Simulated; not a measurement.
# RbLuS2, PBE: a self-consistent calculation at fixed positions

Program: an electronic-structure code (development build), plane waves with its own PAW datasets. The cell is a known structure type with other elements put in, at an estimated volume. It was generated, and needn't be a real material.

## Input

Lengths are in Å, energies in eV and positions fractional. Keys for the starting density, mixing and convergence are left out.

```yaml
crystal:
  lattice:
    - [1.940681, 3.361357, 0.0]
    - [-1.940681, 3.361357, 0.0]
    - [0.0, -2.240901, 7.653475]
  atoms:
    - { symbol: Rb, position: [0.0, 0.0, 0.0] }
    - { symbol: Lu, position: [0.5, 0.5, 0.5] }
    - { symbol: S, position: [0.22811, 0.22811, 0.68433] }
    - { symbol: S, position: [0.77189, 0.77189, 0.31567] }
kpoints:
  mp_grid: { grid: [5, 5, 3], shift: [0.0, 0.0, 0.5] }
magnetization:
  spin_polarized: false
scf:
  occupations: { method: fermi_dirac, width: 0.1304 }
  lower_state_search: "off"
hamiltonian:
  pseudopotentials: { kind: paw }
  xc: pbe
basis:
  ecutwfc: 420
```

## Result

- Free energy: -19811.0576 eV per cell, -4952.7644 eV per atom (its zero depends on the PAW datasets)
- Energy extrapolated to zero smearing: -19811.0576 eV per cell
- Valence electrons: 46
- k-points at the start of the run: 24
- Spin: not polarised

Electrons near each atom are the smooth valence density's integral over a sphere (radii in Å: Rb 1.40, Lu 1.40, S 1.32). The spheres may overlap, only waves up to 11 Å⁻¹ are summed, and the values aren't ionic charges.

| Atom | Electrons |
|---|---|
| Rb 1 | 7.48 |
| Lu 2 | 22.94 |
| S 3 | 5.47 |
| S 4 | 5.47 |

Long-wave Fourier components of the smooth valence density, as its integral over the cell times exp(-iG·r), in electrons:

| h k l | d, Å | Re | Im |
|---|---|---|---|
| 0 0 1 | 7.654 | -19.8 | 0.00 |
| 0 0 2 | 3.827 | 19.5 | 0.00 |
| 0 1 0 | 3.326 | -12.5 | 0.00 |
| 1 0 0 | 3.326 | -12.5 | 0.00 |
| 1 1 -1 | 3.326 | -12.5 | 0.00 |
| 1 1 0 | 3.226 | 16.6 | 0.00 |
| 0 1 -1 | 3.226 | 16.6 | 0.00 |
| 1 0 -1 | 3.226 | 16.6 | 0.00 |
| 0 1 1 | 2.901 | 25.2 | 0.00 |
| 1 0 1 | 2.901 | 25.2 | 0.00 |
| 1 1 -2 | 2.901 | 25.2 | 0.00 |
| 0 1 -2 | 2.712 | -9.74 | 0.00 |
| 1 0 -2 | 2.712 | -9.74 | 0.00 |
| 1 1 1 | 2.712 | -9.74 | 0.00 |

This state isn't known to be the ground state.
